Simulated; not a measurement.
# As2Te4Sn, BLYP: a self-consistent calculation at fixed positions

Program: an electronic-structure code (development build), plane waves with its own PAW datasets. The cell is a known structure type with other elements put in, then strained and with its atoms displaced. It was generated, and needn't be a real material.

## Input

Lengths are in Å, energies in eV and positions fractional. Keys for the starting density, mixing and convergence are left out.

```yaml
crystal:
  lattice:
    - [4.234404, 0.007465, -0.028871]
    - [-2.110737, 3.710893, 0.058112]
    - [-2.208158, 1.397124, 13.382026]
  atoms:
    - { symbol: As, position: [0.415463, 0.611948, 0.30203] }
    - { symbol: As, position: [0.636997, 0.496189, 0.703151] }
    - { symbol: Te, position: [0.137096, 0.806893, 0.407258] }
    - { symbol: Te, position: [0.912643, 0.156787, 0.546498] }
    - { symbol: Sn, position: [0.966417, 0.987613, 0.020509] }
    - { symbol: Te, position: [0.319849, 0.731348, 0.866209] }
    - { symbol: Te, position: [0.767024, 0.366565, 0.134089] }
kpoints:
  mp_grid: { grid: [5, 5, 2], shift: [0.5, 0.5, 0.5] }
magnetization:
  spin_polarized: false
scf:
  occupations: { method: cold, width: 0.0683 }
  lower_state_search: "off"
hamiltonian:
  pseudopotentials: { kind: paw }
  xc: blyp
basis:
  ecutwfc: 420
```

## Result

- Free energy: -43760.6851 eV per cell, -6251.5264 eV per atom (its zero depends on the PAW datasets)
- Energy extrapolated to zero smearing: -43760.6840 eV per cell
- Valence electrons: 108
- k-points at the start of the run: 25
- Spin: not polarised

Electrons near each atom are the smooth valence density's integral over a sphere (radii in Å: As 1.40, Te 1.40, Sn 1.40). The spheres may overlap, only waves up to 11 Å⁻¹ are summed, and the values aren't ionic charges.

| Atom | Electrons |
|---|---|
| As 1 | 13.92 |
| As 2 | 13.53 |
| Te 3 | 14.14 |
| Te 4 | 14.03 |
| Sn 5 | 12.26 |
| Te 6 | 14.01 |
| Te 7 | 14.19 |

Long-wave Fourier components of the smooth valence density, as its integral over the cell times exp(-iG·r), in electrons:

| h k l | d, Å | Re | Im |
|---|---|---|---|
| 0 0 1 | 13.349 | -2.65 | -5.64 |
| 0 0 2 | 6.675 | 3.78 | 2.78 |
| 0 0 3 | 4.450 | 3.70 | -7.34 |
| 0 1 0 | 3.690 | -9.06 | 11.5 |
| 1 0 0 | 3.669 | 5.13 | 3.11 |
| 0 1 1 | 3.667 | 1.92 | 0.88 |
| 1 -1 -1 | 3.665 | -3.05 | -7.31 |
| 1 0 -1 | 3.624 | 1.22 | 7.86 |
| 1 -1 0 | 3.597 | -2.78 | 3.92 |
| 1 -1 -2 | 3.475 | 8.48 | 14.3 |
| 1 0 1 | 3.458 | -6.51 | -1.04 |
| 0 1 -1 | 3.455 | -0.69 | 0.07 |
| 0 1 2 | 3.401 | -4.57 | -3.77 |
| 1 0 -2 | 3.347 | -5.93 | 8.70 |

This state isn't known to be the ground state.
